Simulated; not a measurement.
# VBPd3, HSE06: a self-consistent calculation at fixed positions

Program: an electronic-structure code (development build), plane waves with its own PAW datasets. The cell is a known structure type with other elements put in, at an estimated volume. It was generated, and needn't be a real material.

## Input

Lengths are in Å, energies in eV and positions fractional. Keys for the starting density, mixing and convergence are left out.

```yaml
crystal:
  lattice:
    - [3.851017, 0.0, 0.0]
    - [0.0, 3.851017, 0.0]
    - [0.0, 0.0, 3.851017]
  atoms:
    - { symbol: V, position: [0.0, 0.0, 0.0] }
    - { symbol: B, position: [0.5, 0.5, 0.5] }
    - { symbol: Pd, position: [0.0, 0.5, 0.5] }
    - { symbol: Pd, position: [0.5, 0.0, 0.5] }
    - { symbol: Pd, position: [0.5, 0.5, 0.0] }
kpoints:
  mp_grid: { grid: [3, 3, 3], shift: [0, 0, 0] }
magnetization:
  spin_polarized: false
scf:
  occupations: { method: fermi_dirac }
hamiltonian:
  pseudopotentials: { kind: paw }
  xc: hse06
basis:
  ecutwfc: 420
```

## Result

The hybrid ran on the mesh above. Its free energy and density were then corrected to a 5×5×5 mesh, by adding the change that a PBE run showed between the two meshes.

- Free energy: -23990.1855 eV per cell, -4798.0371 eV per atom (its zero depends on the PAW datasets)
- Valence electrons: 70
- k-points at the start of the run: 4
- Spin: not polarised

Electrons near each atom are the smooth valence density's integral over a sphere (radii in Å: V 1.40, B 1.15, Pd 1.40). The spheres may overlap, only waves up to 11 Å⁻¹ are summed, and the values aren't ionic charges.

| Atom | Electrons |
|---|---|
| V 1 | 12.14 |
| B 2 | 4.39 |
| Pd 3 | 18.15 |
| Pd 4 | 18.15 |
| Pd 5 | 18.15 |

Long-wave Fourier components of the smooth valence density, as its integral over the cell times exp(-iG·r), in electrons:

| h k l | d, Å | Re | Im |
|---|---|---|---|
| 0 0 1 | 3.851 | -5.82 | 0.00 |
| 0 1 0 | 3.851 | -5.82 | 0.00 |
| 1 0 0 | 3.851 | -5.82 | 0.00 |
| 0 1 1 | 2.723 | -1.91 | 0.00 |
| 0 1 -1 | 2.723 | -1.91 | 0.00 |
| 1 0 1 | 2.723 | -1.91 | 0.00 |
| 1 0 -1 | 2.723 | -1.91 | 0.00 |
| 1 1 0 | 2.723 | -1.91 | 0.00 |
| 1 -1 0 | 2.723 | -1.91 | 0.00 |
| 1 1 1 | 2.223 | 31.3 | 0.00 |
| 1 1 -1 | 2.223 | 31.3 | 0.00 |
| 1 -1 1 | 2.223 | 31.3 | 0.00 |
| 1 -1 -1 | 2.223 | 31.3 | 0.00 |
| 0 0 2 | 1.925 | 26.9 | 0.00 |

This state isn't known to be the ground state.
